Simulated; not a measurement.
# O5Rb2Na4B2, PBE: a self-consistent calculation at fixed positions

Program: an electronic-structure code (development build), plane waves with its own PAW datasets. The cell is a crystal's, with a point defect. It was generated, and needn't be a real material.

## Input

Lengths are in Å, energies in eV and positions fractional. Keys for the starting density, mixing and convergence are left out.

```yaml
crystal:
  lattice:
    - [6.192555, -0.051958, -0.207812]
    - [-0.048121, 5.679722, -0.122387]
    - [-0.188024, -0.119564, 5.743477]
  atoms:
    - { symbol: O, position: [0.241724, 0.967919, 0.638104] }
    - { symbol: O, position: [0.247018, 0.544282, 0.650326] }
    - { symbol: O, position: [0.752946, 0.479795, 0.346102] }
    - { symbol: Rb, position: [0.74421, 0.728525, 0.883615] }
    - { symbol: Rb, position: [0.24475, 0.244755, 0.103387] }
    - { symbol: O, position: [0.237563, 0.751891, 0.047046] }
    - { symbol: O, position: [0.766359, 0.242476, 0.964571] }
    - { symbol: Na, position: [0.464863, 0.738764, 0.364412] }
    - { symbol: Na, position: [0.009401, 0.745566, 0.356036] }
    - { symbol: Na, position: [0.973946, 0.24485, 0.628715] }
    - { symbol: Na, position: [0.519377, 0.249731, 0.620111] }
    - { symbol: B, position: [0.250166, 0.761913, 0.785973] }
    - { symbol: B, position: [0.755136, 0.259568, 0.20541] }
kpoints:
  mp_grid: { grid: [3, 3, 3], shift: [0.0, 0.5, 0.0] }
magnetization:
  spin_polarized: false
scf:
  occupations: { method: fermi_dirac }
  lower_state_search: "off"
hamiltonian:
  pseudopotentials: { kind: paw }
  xc: pbe
basis:
  ecutwfc: 420
```

## Result

- Free energy: -15637.5692 eV per cell, -1202.8899 eV per atom (its zero depends on the PAW datasets)
- Energy extrapolated to zero smearing: -15637.5691 eV per cell
- Valence electrons: 90
- k-points at the start of the run: 14
- Spin: not polarised

Electrons near each atom are the smooth valence density's integral over a sphere (radii in Å: O 0.95, Rb 1.40, Na 1.40, B 1.15). The spheres may overlap, only waves up to 11 Å⁻¹ are summed, and the values aren't ionic charges.

| Atom | Electrons |
|---|---|
| O 1 | 5.75 |
| O 2 | 5.78 |
| O 3 | 5.75 |
| Rb 4 | 7.49 |
| Rb 5 | 7.50 |
| O 6 | 5.72 |
| O 7 | 5.79 |
| Na 8 | 8.43 |
| Na 9 | 8.47 |
| Na 10 | 8.42 |
| Na 11 | 8.37 |
| B 12 | 4.33 |
| B 13 | 3.95 |

Long-wave Fourier components of the smooth valence density, as its integral over the cell times exp(-iG·r), in electrons:

| h k l | d, Å | Re | Im |
|---|---|---|---|
| 1 0 0 | 6.182 | 1.76 | -5.63 |
| 0 0 1 | 5.730 | -9.07 | 3.05 |
| 0 1 0 | 5.675 | -6.22 | 1.77 |
| 1 0 -1 | 4.350 | -2.16 | 3.43 |
| 1 -1 0 | 4.221 | -9.55 | -5.77 |
| 1 1 0 | 4.142 | 10.9 | -6.30 |
| 0 1 -1 | 4.122 | -8.68 | -4.88 |
| 1 0 1 | 4.069 | 4.45 | 2.93 |
| 0 1 1 | 3.948 | 14.3 | 3.71 |
| 1 1 -1 | 3.485 | 0.74 | 1.24 |
| 1 -1 -1 | 3.420 | 5.84 | 3.37 |
| 1 -1 1 | 3.377 | -3.00 | 2.67 |
| 1 1 1 | 3.241 | -4.79 | 2.54 |
| 2 0 0 | 3.091 | -8.70 | 1.85 |

This state isn't known to be the ground state.
